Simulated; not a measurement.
# CeLiRb2F6, PBE +U: a self-consistent calculation at fixed positions

Program: an electronic-structure code (development build), plane waves with its own PAW datasets. The cell is a known structure type with other elements put in, at an estimated volume. It was generated, and needn't be a real material.

## Input

Lengths are in Å, energies in eV and positions fractional. Keys for the starting density, mixing and convergence are left out.

```yaml
crystal:
  lattice:
    - [0.0, 4.41169195, 4.41169195]
    - [4.41169195, 0.0, 4.41169195]
    - [4.41169195, 4.41169195, 0.0]
  atoms:
    - { symbol: Ce, position: [0.0, 0.0, 0.0], spin: 1.0 }
    - { symbol: Li, position: [0.5, 0.5, 0.5] }
    - { symbol: Rb, position: [0.25, 0.25, 0.25] }
    - { symbol: Rb, position: [0.75, 0.75, 0.75] }
    - { symbol: F, position: [0.732337165, 0.267662835, 0.267662835] }
    - { symbol: F, position: [0.267662835, 0.732337165, 0.732337165] }
    - { symbol: F, position: [0.267662835, 0.732337165, 0.267662835] }
    - { symbol: F, position: [0.732337165, 0.267662835, 0.732337165] }
    - { symbol: F, position: [0.267662835, 0.267662835, 0.732337165] }
    - { symbol: F, position: [0.732337165, 0.732337165, 0.267662835] }
kpoints:
  mp_grid: { grid: [4, 4, 4], shift: [0.0, 0.0, 0.0] }
magnetization:
  spin_polarized: true
scf:
  occupations: { method: gaussian, width: 0.0343 }
hamiltonian:
  pseudopotentials: { kind: paw }
  xc: pbe
  hubbard:
    projectors: all-electron-ortho-atomic
    sites: [{ species: Ce, l: f, u_eff: 2.16 }]
basis:
  ecutwfc: 420
```

## Result

- Free energy: -18180.4748 eV per cell, -1818.0475 eV per atom (its zero depends on the PAW datasets)
- Energy extrapolated to zero smearing: -18180.4748 eV per cell
- Valence electrons: 75
- k-points at the start of the run: 8
- Spin: collinear
- Total spin moment of the cell: about 1.0 μB

Electrons near each atom are the smooth valence density's integral over a sphere (radii in Å: Ce 1.40, Li 1.40, Rb 1.40, F 0.96). The spheres may overlap, only waves up to 11 Å⁻¹ are summed, and the values aren't ionic charges. The spin moments are the program's own, from other spheres that don't overlap.

| Atom | Electrons | Spin moment, μB |
|---|---|---|
| Ce 1 | 9.31 | 0.93 |
| Li 2 | 3.29 | 0.00 |
| Rb 3 | 7.45 | 0.00 |
| Rb 4 | 7.45 | 0.00 |
| F 5 | 6.69 | 0.00 |
| F 6 | 6.69 | 0.00 |
| F 7 | 6.69 | 0.00 |
| F 8 | 6.69 | 0.00 |
| F 9 | 6.69 | 0.00 |
| F 10 | 6.69 | 0.00 |

Eigenvalues of the Hubbard occupation matrices (spin up; spin down):

- Ce 1 4f: 0.01 0.01 0.01 0.03 0.03 0.03 1.00; 0.00 0.01 0.01 0.01 0.03 0.03 0.03

Long-wave Fourier components of the smooth valence density, as its integral over the cell times exp(-iG·r), in electrons:

| h k l | d, Å | Re | Im |
|---|---|---|---|
| 0 0 1 | 5.094 | 1.38 | 0.00 |
| 0 1 0 | 5.094 | 1.38 | 0.00 |
| 1 0 0 | 5.094 | 1.38 | 0.00 |
| 1 1 1 | 5.094 | 1.38 | 0.00 |
| 0 1 1 | 4.412 | 10.6 | 0.00 |
| 1 0 1 | 4.412 | 10.6 | 0.00 |
| 1 1 0 | 4.412 | 10.6 | 0.00 |
| 0 1 -1 | 3.119 | 4.81 | 0.00 |
| 1 0 -1 | 3.119 | 4.81 | 0.00 |
| 1 1 2 | 3.119 | 4.81 | 0.00 |
| 1 -1 0 | 3.119 | 4.81 | 0.00 |
| 1 2 1 | 3.119 | 4.81 | 0.00 |
| 2 1 1 | 3.119 | 4.81 | 0.00 |
| 0 1 2 | 2.660 | 3.13 | 0.00 |

This state isn't known to be the ground state. An open f shell has many self-consistent states, and a run often ends in a higher one.
